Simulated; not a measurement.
# SnC2H6, r2SCAN: a self-consistent calculation at fixed positions

Program: an electronic-structure code (development build), plane waves with its own PAW datasets. The system is an isolated atom, molecule or cluster in a periodic box.

## Input

Lengths are in Å, energies in eV and positions fractional. Keys for the starting density, mixing and convergence are left out.

```yaml
crystal:
  lattice:
    - [12.158079, 0.0, 0.0]
    - [0.0, 10.79943, 0.0]
    - [0.0, 0.0, 13.271937]
  atoms:
    - { symbol: Sn, position: [0.540491544, 0.387138302, 0.501972797] }
    - { symbol: C, position: [0.559302311, 0.540765607, 0.60493912] }
    - { symbol: H, position: [0.517057259, 0.612861698, 0.588565064] }
    - { symbol: H, position: [0.533542671, 0.5049132, 0.684983955] }
    - { symbol: H, position: [0.656123897, 0.551310938, 0.610076733] }
    - { symbol: C, position: [0.428017425, 0.459758133, 0.372832094] }
    - { symbol: H, position: [0.405579116, 0.561677142, 0.386447069] }
    - { symbol: H, position: [0.471731888, 0.449243751, 0.315016045] }
    - { symbol: H, position: [0.343876103, 0.395267588, 0.375444847] }
kpoints:
  mp_grid: { grid: [1, 1, 1], shift: [0.0, 0.0, 0.0] }
magnetization:
  spin_polarized: false
scf:
  occupations: { method: fermi_dirac }
  lower_state_search: "off"
hamiltonian:
  pseudopotentials: { kind: paw }
  xc: r2scan
basis:
  ecutwfc: 500
```

## Result

- Free energy: -6635.2299 eV per cell, -737.2478 eV per atom (its zero depends on the PAW datasets)
- Energy extrapolated to zero smearing: -6635.2298 eV per cell
- Valence electrons: 28
- k-points at the start of the run: 1
- Spin: not polarised

Electrons near each atom are the smooth valence density's integral over a sphere (radii in Å: Sn 1.40, C 1.06, H 0.66). The spheres may overlap, only waves up to 11 Å⁻¹ are summed, and the values aren't ionic charges.

| Atom | Electrons |
|---|---|
| Sn 1 | 12.21 |
| C 2 | 4.41 |
| H 3 | 1.06 |
| H 4 | 0.77 |
| H 5 | 0.76 |
| C 6 | 4.33 |
| H 7 | 0.81 |
| H 8 | 1.09 |
| H 9 | 0.71 |

Long-wave Fourier components of the smooth valence density, as its integral over the cell times exp(-iG·r), in electrons:

| h k l | d, Å | Re | Im |
|---|---|---|---|
| 0 0 1 | 13.272 | -23.1 | -0.46 |
| 1 0 0 | 12.158 | -24.9 | 2.69 |
| 0 1 0 | 10.799 | -22.6 | -8.19 |
| 1 0 1 | 8.965 | 16.7 | -2.77 |
| 1 0 -1 | 8.965 | 24.6 | -3.18 |
| 0 1 1 | 8.377 | 16.1 | 8.18 |
| 0 1 -1 | 8.377 | 20.4 | 7.39 |
| 1 1 0 | 8.074 | 20.8 | 5.69 |
| 1 -1 0 | 8.074 | 19.3 | -9.33 |
| 1 1 1 | 6.898 | -12.1 | -5.13 |
| 1 1 -1 | 6.898 | -22.8 | -5.07 |
| 1 -1 1 | 6.898 | -13.4 | 8.88 |
| 1 -1 -1 | 6.898 | -17.0 | 9.64 |
| 0 0 2 | 6.636 | 12.5 | -0.08 |

This state isn't known to be the ground state.
